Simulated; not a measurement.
# F12K2Ag2Cs4, a composed functional: a self-consistent calculation at fixed positions

Program: an electronic-structure code (development build), plane waves with its own PAW datasets. The cell is strained, with displaced atoms. It was generated, and needn't be a real material.

## Input

Lengths are in Å, energies in eV and positions fractional. Keys for the starting density, mixing and convergence are left out.

```yaml
crystal:
  lattice:
    - [-4.717658, -0.04937, 4.575304]
    - [4.872364, -0.006506, 4.73001]
    - [0.042863, 9.224303, -0.055876]
  atoms:
    - { symbol: F, position: [0.255387, 0.735408, 0.485293] }
    - { symbol: F, position: [0.765602, 0.219647, 0.985128] }
    - { symbol: F, position: [0.025829, 0.000198, 0.249771] }
    - { symbol: F, position: [0.496438, 0.481317, 0.714419] }
    - { symbol: F, position: [0.2032, 0.759032, 0.997594] }
    - { symbol: F, position: [0.74579, 0.258066, 0.492573] }
    - { symbol: F, position: [0.991918, 0.001553, 0.795208] }
    - { symbol: F, position: [0.507754, 0.481814, 0.268965] }
    - { symbol: F, position: [0.247316, 0.248664, 0.025728] }
    - { symbol: F, position: [0.714934, 0.716981, 0.512301] }
    - { symbol: F, position: [0.259641, 0.254917, 0.479501] }
    - { symbol: F, position: [0.735953, 0.769045, 0.004085] }
    - { symbol: K, position: [0.046174, 0.989323, 0.505948] }
    - { symbol: K, position: [0.503031, 0.496954, 0.001096] }
    - { symbol: Ag, position: [0.9692, 0.00521, 0.01762] }
    - { symbol: Ag, position: [0.514605, 0.507019, 0.499376] }
    - { symbol: Cs, position: [0.982217, 0.486799, 0.254161] }
    - { symbol: Cs, position: [0.50157, 0.974168, 0.74916] }
    - { symbol: Cs, position: [0.966965, 0.523157, 0.744304] }
    - { symbol: Cs, position: [0.47962, 0.000198, 0.217397] }
kpoints:
  mp_grid: { grid: [3, 3, 2], shift: [0.0, 0.5, 0.5] }
magnetization:
  spin_polarized: false
scf:
  occupations: { method: fermi_dirac }
  lower_state_search: "off"
hamiltonian:
  pseudopotentials: { kind: paw }
  xc: { exchange: r2scan, correlation: pbe }
basis:
  ecutwfc: 500
```

## Result

- Free energy: -50760.4882 eV per cell, -2538.0244 eV per atom (its zero depends on the PAW datasets)
- Energy extrapolated to zero smearing: -50760.2655 eV per cell
- Valence electrons: 176
- k-points at the start of the run: 9
- Spin: not polarised

Electrons near each atom are the smooth valence density's integral over a sphere (radii in Å: F 0.96, K 1.40, Ag 1.40, Cs 1.40). The spheres may overlap, only waves up to 11 Å⁻¹ are summed, and the values aren't ionic charges.

| Atom | Electrons |
|---|---|
| F 1 | 6.70 |
| F 2 | 6.71 |
| F 3 | 6.68 |
| F 4 | 6.70 |
| F 5 | 6.66 |
| F 6 | 6.67 |
| F 7 | 6.68 |
| F 8 | 6.67 |
| F 9 | 6.68 |
| F 10 | 6.73 |
| F 11 | 6.66 |
| F 12 | 6.71 |
| K 13 | 7.99 |
| K 14 | 7.94 |
| Ag 15 | 17.88 |
| Ag 16 | 18.03 |
| Cs 17 | 6.69 |
| Cs 18 | 6.69 |
| Cs 19 | 6.69 |
| Cs 20 | 6.70 |

Long-wave Fourier components of the smooth valence density, as the integral over the cell of the density times exp(-iG·r), in electrons:

| h k l | d, Å | Re | Im |
|---|---|---|---|
| 0 0 1 | 9.223 | 0.55 | -4.00 |
| 0 1 0 | 6.788 | 0.11 | 0.30 |
| 1 0 0 | 6.568 | -0.88 | 3.53 |
| 0 1 -1 | 5.473 | 32.6 | 0.15 |
| 0 1 1 | 5.461 | 24.8 | -2.61 |
| 1 0 -1 | 5.389 | 29.7 | 5.68 |
| 1 0 1 | 5.312 | 19.7 | 2.37 |
| 1 -1 0 | 4.793 | 48.5 | -2.85 |
| 1 1 0 | 4.651 | 48.4 | -3.19 |
| 0 0 2 | 4.612 | 49.8 | -2.54 |
| 1 -1 -1 | 4.269 | 0.92 | 9.92 |
| 1 -1 1 | 4.237 | -1.75 | 4.34 |
| 1 1 -1 | 4.173 | -0.28 | 10.1 |
| 1 1 1 | 4.132 | -3.67 | 8.80 |

This state isn't known to be the ground state.
